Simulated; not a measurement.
# F12Fe2Nb2Cl, PBE: a self-consistent calculation at fixed positions

Program: an electronic-structure code (development build), plane waves with its own PAW datasets. The cell is a crystal's, with a point defect. It was generated, and needn't be a real material.

## Input

Lengths are in Å, energies in eV and positions fractional. Keys for the starting density, mixing and convergence are left out.

```yaml
crystal:
  lattice:
    - [5.495129, 2.9902, -4.799792]
    - [-2.868638, 4.71966, 0.016284]
    - [2.817535, 1.560152, 4.922805]
  atoms:
    - { symbol: F, position: [0.045108, 0.223129, 0.309678] }
    - { symbol: F, position: [0.54912, 0.709532, 0.812159] }
    - { symbol: F, position: [0.223622, 0.585417, 0.496915] }
    - { symbol: F, position: [0.731936, 0.085413, 0.012156] }
    - { symbol: F, position: [0.460028, 0.197575, 0.718995] }
    - { symbol: F, position: [0.948281, 0.681084, 0.209409] }
    - { symbol: F, position: [0.449666, 0.285496, 0.202889] }
    - { symbol: F, position: [0.960891, 0.765613, 0.689301] }
    - { symbol: F, position: [0.262318, 0.902316, 0.998964] }
    - { symbol: F, position: [0.764667, 0.415465, 0.507304] }
    - { symbol: F, position: [0.048958, 0.307322, 0.784804] }
    - { symbol: F, position: [0.543246, 0.809972, 0.290256] }
    - { symbol: Fe, position: [0.999514, 0.999124, 0.998293] }
    - { symbol: Fe, position: [0.503178, 0.493609, 0.500315] }
    - { symbol: Nb, position: [0.983538, 0.50841, 0.502548] }
    - { symbol: Nb, position: [0.502671, 0.991464, 0.002493] }
    - { symbol: Cl, position: [0.251825, 0.033539, 0.404308] }
kpoints:
  mp_grid: { grid: [3, 3, 3], shift: [0.5, 0.0, 0.5] }
magnetization:
  spin_polarized: false
scf:
  occupations: { method: fermi_dirac }
  lower_state_search: "off"
hamiltonian:
  pseudopotentials: { kind: paw }
  xc: pbe
basis:
  ecutwfc: 420
```

## Result

- Free energy: -28845.3567 eV per cell, -1696.7857 eV per atom (its zero depends on the PAW datasets)
- Energy extrapolated to zero smearing: -28845.0809 eV per cell
- Valence electrons: 149
- k-points at the start of the run: 14
- Spin: not polarised

Electrons near each atom are the smooth valence density's integral over a sphere (radii in Å: F 0.96, Fe 1.40, Nb 1.40, Cl 1.28). The spheres may overlap, only waves up to 11 Å⁻¹ are summed, and the values aren't ionic charges.

| Atom | Electrons |
|---|---|
| F 1 | 6.73 |
| F 2 | 6.71 |
| F 3 | 6.72 |
| F 4 | 6.76 |
| F 5 | 6.68 |
| F 6 | 6.70 |
| F 7 | 6.70 |
| F 8 | 6.79 |
| F 9 | 6.72 |
| F 10 | 6.82 |
| F 11 | 6.68 |
| F 12 | 6.70 |
| Fe 13 | 15.06 |
| Fe 14 | 15.14 |
| Nb 15 | 12.42 |
| Nb 16 | 11.84 |
| Cl 17 | 6.25 |

Long-wave Fourier components of the smooth valence density, as its integral over the cell times exp(-iG·r), in electrons:

| h k l | d, Å | Re | Im |
|---|---|---|---|
| 1 0 0 | 7.856 | 0.26 | -4.89 |
| 0 0 1 | 5.865 | -5.14 | -3.57 |
| 0 1 0 | 5.517 | 3.49 | -0.47 |
| 1 0 -1 | 4.880 | 5.29 | 2.94 |
| 1 -1 0 | 4.605 | 3.43 | -7.32 |
| 1 0 1 | 4.537 | 0.36 | 4.22 |
| 1 1 0 | 4.430 | 0.21 | -5.10 |
| 0 1 -1 | 4.065 | 56.7 | 5.82 |
| 0 1 1 | 3.974 | 54.6 | -1.61 |
| 2 0 0 | 3.928 | 54.2 | -0.61 |
| 1 -1 -1 | 3.668 | 0.76 | 6.79 |
| 1 1 -1 | 3.643 | 3.70 | 2.10 |
| 1 -1 1 | 3.578 | -1.49 | 6.25 |
| 1 1 1 | 3.435 | -0.41 | 4.43 |

This state isn't known to be the ground state.
